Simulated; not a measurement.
# YGa4Ti2, PBEsol with spin-orbit coupling: a self-consistent calculation at fixed positions

Program: an electronic-structure code (development build), plane waves with its own PAW datasets. The cell matches entry 1522456 of the Crystallography Open Database, at 0.988 times its volume per atom.

## Input

Lengths are in Å, energies in eV and positions fractional. Keys for the starting density, mixing and convergence are left out.

```yaml
crystal:
  lattice:
    - [-3.342875, 3.342875, 2.731277]
    - [3.342875, -3.342875, 2.731277]
    - [3.342875, 3.342875, -2.731277]
  atoms:
    - { symbol: "Y", position: [0.0, 0.0, 0.0] }
    - { symbol: Ga, position: [0.303, 0.303, 0.606] }
    - { symbol: Ga, position: [0.303, 0.697, 0.0] }
    - { symbol: Ga, position: [0.697, 0.697, 0.394] }
    - { symbol: Ga, position: [0.697, 0.303, 0.0] }
    - { symbol: Ti, position: [0.75, 0.25, 0.5], spin: 1, spin_axis: [0.61227, 0.61227, -0.50025] }
    - { symbol: Ti, position: [0.25, 0.75, 0.5], spin: 1, spin_axis: [0.61227, 0.61227, -0.50025] }
kpoints:
  mp_grid: { grid: [4, 4, 4], shift: [0.0, 0.0, 0.0] }
magnetization:
  noncollinear: true
  spin_orbit: true
scf:
  occupations: { method: fermi_dirac, width: 0.1257 }
hamiltonian:
  pseudopotentials: { kind: paw_fr }
  xc: pbesol
basis:
  ecutwfc: 420
```

## Result

- Free energy: -23721.1545 eV per cell, -3388.7364 eV per atom (its zero depends on the PAW datasets)
- Energy extrapolated to zero smearing: -23721.0128 eV per cell
- Valence electrons: 87
- k-points at the start of the run: 24
- Spin: spinor wavefunctions, with every site's spin moment under 0.01 μB

Electrons near each atom are the smooth valence density's integral over a sphere (radii in Å: Y 1.40, Ga 1.40, Ti 1.40). The spheres may overlap, only waves up to 11 Å⁻¹ are summed, and the values aren't ionic charges.

| Atom | Electrons |
|---|---|
| Y 1 | 8.88 |
| Ga 2 | 12.26 |
| Ga 3 | 12.26 |
| Ga 4 | 12.26 |
| Ga 5 | 12.26 |
| Ti 6 | 10.92 |
| Ti 7 | 10.92 |

Long-wave Fourier components of the smooth valence density, as its integral over the cell times exp(-iG·r), in electrons:

| h k l | d, Å | Re | Im |
|---|---|---|---|
| 0 0 1 | 4.728 | -6.72 | 0.00 |
| 1 -1 0 | 4.728 | -6.72 | 0.00 |
| 1 0 -1 | 4.230 | -6.58 | 0.00 |
| 0 1 0 | 4.230 | -6.58 | 0.00 |
| 0 1 -1 | 4.230 | -6.58 | 0.00 |
| 1 0 0 | 4.230 | -6.58 | 0.00 |
| 1 -1 1 | 3.343 | -8.57 | 0.00 |
| 1 -1 -1 | 3.343 | -8.57 | 0.00 |
| 1 1 -1 | 2.731 | 26.0 | 0.00 |
| 0 1 1 | 2.623 | 13.0 | 0.00 |
| 0 1 -2 | 2.623 | 13.0 | 0.00 |
| 1 0 -2 | 2.623 | 13.0 | 0.00 |
| 1 -2 0 | 2.623 | 13.0 | 0.00 |
| 1 -2 1 | 2.623 | 13.0 | 0.00 |

This state isn't known to be the ground state.
